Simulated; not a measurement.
# YNaS2, a composed functional: a self-consistent calculation at fixed positions

Program: an electronic-structure code (development build), plane waves with its own PAW datasets. The cell matches entry 2019542 of the Crystallography Open Database, at 1.025 times its volume per atom.

## Input

Lengths are in Å, energies in eV and positions fractional. Keys for the starting density, mixing and convergence are left out.

```yaml
crystal:
  lattice:
    - [3.993622, 0.0, 0.0]
    - [-1.996811, 3.458581, 0.0]
    - [-1.996811, 1.15286, 6.677881]
  atoms:
    - { symbol: "Y", position: [0.5, 0.5, 0.5] }
    - { symbol: Na, position: [0.0, 0.0, 0.0] }
    - { symbol: S, position: [0.2426, 0.7574, 0.7278] }
    - { symbol: S, position: [0.7574, 0.2426, 0.2722] }
kpoints:
  mp_grid: { grid: [5, 5, 3], shift: [0.5, 0.5, 0.0] }
magnetization:
  spin_polarized: false
scf:
  occupations: { method: fermi_dirac }
  lower_state_search: "off"
hamiltonian:
  pseudopotentials: { kind: paw }
  xc: { exchange: b88, correlation: none }
basis:
  ecutwfc: 420
```

## Result

- Free energy: -7070.9949 eV per cell, -1767.7487 eV per atom (its zero depends on the PAW datasets)
- Energy extrapolated to zero smearing: -7070.9949 eV per cell
- Valence electrons: 32
- k-points at the start of the run: 24
- Spin: not polarised

Electrons near each atom are the smooth valence density's integral over a sphere (radii in Å: Y 1.40, Na 1.40, S 1.32). The spheres may overlap, only waves up to 11 Å⁻¹ are summed, and the values aren't ionic charges.

| Atom | Electrons |
|---|---|
| Y 1 | 8.81 |
| Na 2 | 8.24 |
| S 3 | 5.42 |
| S 4 | 5.42 |

Long-wave Fourier components of the smooth valence density, as its integral over the cell times exp(-iG·r), in electrons:

| h k l | d, Å | Re | Im |
|---|---|---|---|
| 0 0 1 | 6.678 | -2.26 | 0.00 |
| 0 1 0 | 3.408 | 1.35 | 0.00 |
| 1 0 0 | 3.408 | 1.35 | 0.00 |
| 1 -1 -1 | 3.408 | 1.35 | 0.00 |
| 0 0 2 | 3.339 | 6.63 | 0.00 |
| 0 1 1 | 3.269 | 6.37 | 0.00 |
| 1 0 -1 | 3.269 | 6.37 | 0.00 |
| 1 -1 0 | 3.269 | 6.37 | 0.00 |
| 0 1 -1 | 2.846 | 16.3 | 0.00 |
| 1 0 1 | 2.846 | 16.3 | 0.00 |
| 1 -1 -2 | 2.846 | 16.3 | 0.00 |
| 0 1 2 | 2.618 | 2.83 | 0.00 |
| 1 0 -2 | 2.618 | 2.83 | 0.00 |
| 1 -1 1 | 2.618 | 2.83 | 0.00 |

This state isn't known to be the ground state.
